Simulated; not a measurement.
# FeO3Ba, r2SCAN: a self-consistent calculation at fixed positions

Program: an electronic-structure code (development build), plane waves with its own PAW datasets. The cell matches entry 4124844 of the Crystallography Open Database, at 1.017 times its volume per atom.

## Input

Lengths are in Å, energies in eV and positions fractional. Keys for the starting density, mixing and convergence are left out.

```yaml
crystal:
  lattice:
    - [4.042442, 0.0, 0.0]
    - [0.0, 4.042442, 0.0]
    - [0.0, 0.0, 4.042442]
  atoms:
    - { symbol: Fe, position: [0.5, 0.5, 0.5] }
    - { symbol: O, position: [0.5, 0.5, 0.0] }
    - { symbol: O, position: [0.0, 0.5, 0.5] }
    - { symbol: O, position: [0.5, 0.0, 0.5] }
    - { symbol: Ba, position: [0.0, 0.0, 0.0] }
kpoints:
  mp_grid: { grid: [5, 5, 5], shift: [0.0, 0.0, 0.0] }
magnetization:
  spin_polarized: false
scf:
  occupations: { method: fermi_dirac }
  lower_state_search: "off"
hamiltonian:
  pseudopotentials: { kind: paw }
  xc: r2scan
basis:
  ecutwfc: 500
```

## Result

- Free energy: -12157.0886 eV per cell, -2431.4177 eV per atom (its zero depends on the PAW datasets)
- Energy extrapolated to zero smearing: -12156.9578 eV per cell
- Valence electrons: 44
- k-points at the start of the run: 10
- Spin: not polarised

Electrons near each atom are the smooth valence density's integral over a sphere (radii in Å: Fe 1.40, O 0.95, Ba 1.40). The spheres may overlap, only waves up to 11 Å⁻¹ are summed, and the values aren't ionic charges.

| Atom | Electrons |
|---|---|
| Fe 1 | 15.91 |
| O 2 | 5.60 |
| O 3 | 5.60 |
| O 4 | 5.60 |
| Ba 5 | 7.40 |

Long-wave Fourier components of the smooth valence density, as its integral over the cell times exp(-iG·r), in electrons:

| h k l | d, Å | Re | Im |
|---|---|---|---|
| 0 0 1 | 4.042 | -12.7 | 0.00 |
| 0 1 0 | 4.042 | -12.7 | 0.00 |
| 1 0 0 | 4.042 | -12.7 | 0.00 |
| 0 1 1 | 2.858 | 9.66 | 0.00 |
| 0 1 -1 | 2.858 | 9.66 | 0.00 |
| 1 0 1 | 2.858 | 9.66 | 0.00 |
| 1 0 -1 | 2.858 | 9.66 | 0.00 |
| 1 1 0 | 2.858 | 9.66 | 0.00 |
| 1 -1 0 | 2.858 | 9.66 | 0.00 |
| 1 1 1 | 2.334 | 3.20 | 0.00 |
| 1 1 -1 | 2.334 | 3.20 | 0.00 |
| 1 -1 1 | 2.334 | 3.20 | 0.00 |
| 1 -1 -1 | 2.334 | 3.20 | 0.00 |
| 0 0 2 | 2.021 | 18.5 | 0.00 |

This state isn't known to be the ground state.
